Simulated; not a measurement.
# O6Ge6Li, a composed functional: a self-consistent calculation at fixed positions

Program: an electronic-structure code (development build), plane waves with its own PAW datasets. The cell is a known structure type with other elements put in, at an estimated volume, with no exact symmetry. It was generated, and needn't be a real material.

## Input

Lengths are in Å, energies in eV and positions fractional. Keys for the starting density, mixing and convergence are left out.

```yaml
crystal:
  lattice:
    - [4.86207441, 0.00894224, -0.00230463]
    - [-2.42329349, 4.27231411, 0.02264711]
    - [-0.00352855, 0.03800148, 7.45691287]
  atoms:
    - { symbol: O, position: [0.480556, 0.980407, 0.277942] }
    - { symbol: O, position: [0.47156, 0.494891, 0.281322] }
    - { symbol: O, position: [0.982978, 0.455668, 0.237363] }
    - { symbol: O, position: [0.999924, 0.518081, 0.743841] }
    - { symbol: O, position: [0.503918, 0.458664, 0.750645] }
    - { symbol: O, position: [0.500973, 0.005495, 0.734592] }
    - { symbol: Ge, position: [0.985763, 0.006661, 0.360787] }
    - { symbol: Ge, position: [0.983463, 0.006447, 0.661377] }
    - { symbol: Ge, position: [0.344678, 0.650337, 0.479672] }
    - { symbol: Ge, position: [0.673651, 0.358157, 0.488664] }
    - { symbol: Li, position: [0.008042, 0.014098, 0.002048] }
    - { symbol: Ge, position: [0.319327, 0.644178, 0.005026] }
    - { symbol: Ge, position: [0.743954, 0.346474, 0.971034] }
kpoints:
  mp_grid: { grid: [4, 4, 3], shift: [0.5, 0.0, 0.5] }
magnetization:
  spin_polarized: false
scf:
  occupations: { method: fermi_dirac }
  lower_state_search: "off"
hamiltonian:
  pseudopotentials: { kind: paw }
  xc: { exchange: r2scan, correlation: pbe }
basis:
  ecutwfc: 500
```

## Result

- Free energy: -29411.0942 eV per cell, -2262.3919 eV per atom (its zero depends on the PAW datasets)
- Energy extrapolated to zero smearing: -29410.9823 eV per cell
- Valence electrons: 123
- k-points at the start of the run: 24
- Spin: not polarised

Electrons near each atom are the smooth valence density's integral over a sphere (radii in Å: O 0.95, Ge 1.40, Li 1.40). The spheres may overlap, only waves up to 11 Å⁻¹ are summed, and the values aren't ionic charges.

| Atom | Electrons |
|---|---|
| O 1 | 5.57 |
| O 2 | 5.67 |
| O 3 | 5.57 |
| O 4 | 5.60 |
| O 5 | 5.52 |
| O 6 | 5.51 |
| Ge 7 | 12.90 |
| Ge 8 | 12.84 |
| Ge 9 | 13.17 |
| Ge 10 | 12.86 |
| Li 11 | 2.73 |
| Ge 12 | 12.67 |
| Ge 13 | 12.94 |

Long-wave Fourier components of the smooth valence density, as its integral over the cell times exp(-iG·r), in electrons:

| h k l | d, Å | Re | Im |
|---|---|---|---|
| 0 0 1 | 7.457 | -15.0 | 0.59 |
| 0 1 0 | 4.277 | -12.4 | -3.02 |
| 1 0 0 | 4.234 | -2.40 | 2.94 |
| 1 -1 0 | 4.220 | -8.56 | 6.19 |
| 0 0 2 | 3.728 | 7.52 | 9.69 |
| 0 1 1 | 3.726 | -8.36 | 0.73 |
| 0 1 -1 | 3.694 | -12.9 | -1.64 |
| 1 0 1 | 3.688 | -5.95 | 1.00 |
| 1 -1 -1 | 3.682 | -20.8 | 1.31 |
| 1 0 -1 | 3.675 | 1.82 | -2.58 |
| 1 -1 1 | 3.664 | -10.1 | 1.38 |
| 0 1 2 | 2.825 | -15.5 | -1.08 |
| 1 0 2 | 2.804 | -11.9 | -3.30 |
| 1 -1 -2 | 2.802 | -14.5 | 3.78 |

This state isn't known to be the ground state.
